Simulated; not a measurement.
# Ca2As, PBE: a self-consistent calculation at fixed positions

Program: an electronic-structure code (development build), plane waves with its own PAW datasets. The cell is a crystal's, with a point defect. It was generated, and needn't be a real material.

## Input

Lengths are in Å, energies in eV and positions fractional. Keys for the starting density, mixing and convergence are left out.

```yaml
crystal:
  lattice:
    - [-2.879488, 0.066157, 2.894968]
    - [2.862868, -0.005856, 2.878348]
    - [-0.072013, 5.754511, 0.060301]
  atoms:
    - { symbol: Ca, position: [0.000208, 0.999343, 0.009178] }
    - { symbol: Ca, position: [0.509384, 0.503849, 0.501997] }
    - { symbol: As, position: [0.011937, 0.004409, 0.499048] }
kpoints:
  mp_grid: { grid: [5, 5, 3], shift: [0.5, 0.0, 0.0] }
magnetization:
  spin_polarized: false
scf:
  occupations: { method: fermi_dirac }
  lower_state_search: "off"
hamiltonian:
  pseudopotentials: { kind: paw }
  xc: pbe
basis:
  ecutwfc: 420
```

## Result

- Free energy: -8492.1833 eV per cell, -2830.7278 eV per atom (its zero depends on the PAW datasets)
- Energy extrapolated to zero smearing: -8492.1373 eV per cell
- Valence electrons: 35
- k-points at the start of the run: 38
- Spin: not polarised

Electrons near each atom are the smooth valence density's integral over a sphere (radii in Å: Ca 1.40, As 1.40). The spheres may overlap, only waves up to 11 Å⁻¹ are summed, and the values aren't ionic charges.

| Atom | Electrons |
|---|---|
| Ca 1 | 8.39 |
| Ca 2 | 8.48 |
| As 3 | 14.19 |

Long-wave Fourier components of the smooth valence density, as its integral over the cell times exp(-iG·r), in electrons:

| h k l | d, Å | Re | Im |
|---|---|---|---|
| 0 0 1 | 5.752 | -13.6 | -0.45 |
| 1 0 0 | 4.082 | 12.0 | -0.51 |
| 0 1 0 | 4.060 | 12.0 | -0.14 |
| 1 0 1 | 3.381 | 1.31 | -0.05 |
| 0 1 -1 | 3.321 | 1.27 | 0.67 |
| 0 1 1 | 3.312 | 1.26 | -0.32 |
| 1 0 -1 | 3.279 | 1.29 | 0.93 |
| 1 1 0 | 2.886 | 20.6 | -1.44 |
| 0 0 2 | 2.876 | 20.6 | -0.62 |
| 1 -1 0 | 2.870 | 20.6 | -0.68 |
| 1 1 1 | 2.601 | -8.92 | 1.07 |
| 1 -1 1 | 2.594 | -8.94 | 0.29 |
| 1 1 -1 | 2.558 | -8.81 | 1.60 |
| 1 -1 -1 | 2.543 | -8.81 | 0.83 |

This state isn't known to be the ground state.
